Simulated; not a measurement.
# GeCu2Te4Ti, a composed functional: a self-consistent calculation at fixed positions

Program: an electronic-structure code (development build), plane waves with its own PAW datasets. The cell is a known structure type with other elements put in, at an estimated volume. It was generated, and needn't be a real material.

## Input

Lengths are in Å, energies in eV and positions fractional. Keys for the starting density, mixing and convergence are left out.

```yaml
crystal:
  lattice:
    - [0.0, 5.99990179, 0.0]
    - [5.99990179, 0.0, 0.0]
    - [2.99995089, 2.99995089, -5.76865082]
  atoms:
    - { symbol: Ge, position: [0.5, 0.5, 0.0] }
    - { symbol: Cu, position: [0.25, 0.75, 0.5] }
    - { symbol: Cu, position: [0.75, 0.25, 0.5] }
    - { symbol: Te, position: [0.4042, 0.4042, 0.7326] }
    - { symbol: Te, position: [0.5958, 0.1368, 0.2674] }
    - { symbol: Te, position: [0.8632, 0.8632, 0.7326] }
    - { symbol: Te, position: [0.1368, 0.5958, 0.2674] }
    - { symbol: Ti, position: [0.0, 0.0, 0.0] }
kpoints:
  mp_grid: { grid: [4, 4, 3], shift: [0.0, 0.0, 0.0] }
magnetization:
  spin_polarized: false
scf:
  occupations: { method: methfessel_paxton, width: 0.1477 }
  lower_state_search: "off"
hamiltonian:
  pseudopotentials: { kind: paw }
  xc: { exchange: { rpbe: 0.51, slater: 0.49 }, correlation: lyp }
basis:
  ecutwfc: 420
```

## Result

- Free energy: -47371.4008 eV per cell, -5921.4251 eV per atom (its zero depends on the PAW datasets)
- Energy extrapolated to zero smearing: -47371.3973 eV per cell
- Valence electrons: 128
- k-points at the start of the run: 17
- Spin: not polarised

Electrons near each atom are the smooth valence density's integral over a sphere (radii in Å: Ge 1.40, Cu 1.40, Te 1.40, Ti 1.40). The spheres may overlap, only waves up to 11 Å⁻¹ are summed, and the values aren't ionic charges.

| Atom | Electrons |
|---|---|
| Ge 1 | 13.30 |
| Cu 2 | 18.76 |
| Cu 3 | 18.76 |
| Te 4 | 14.34 |
| Te 5 | 14.34 |
| Te 6 | 14.34 |
| Te 7 | 14.34 |
| Ti 8 | 10.74 |

Long-wave Fourier components of the smooth valence density, as its integral over the cell times exp(-iG·r), in electrons:

| h k l | d, Å | Re | Im |
|---|---|---|---|
| 0 0 1 | 5.769 | -18.4 | 0.00 |
| 0 1 0 | 5.323 | -6.69 | 0.00 |
| 0 1 1 | 5.323 | -6.69 | 0.00 |
| 1 0 0 | 5.323 | -6.69 | 0.00 |
| 1 0 1 | 5.323 | -6.69 | 0.00 |
| 1 1 1 | 4.243 | -11.9 | 0.00 |
| 1 -1 0 | 4.243 | -11.9 | 0.00 |
| 1 1 0 | 3.418 | 49.0 | 40.9 |
| 1 1 2 | 3.418 | 49.0 | -40.9 |
| 1 -1 1 | 3.418 | 49.0 | 40.9 |
| 1 -1 -1 | 3.418 | 49.0 | -40.9 |
| 0 1 2 | 3.238 | 1.82 | 0.00 |
| 0 1 -1 | 3.238 | 1.82 | 0.00 |
| 1 0 2 | 3.238 | 1.82 | 0.00 |

This state isn't known to be the ground state.
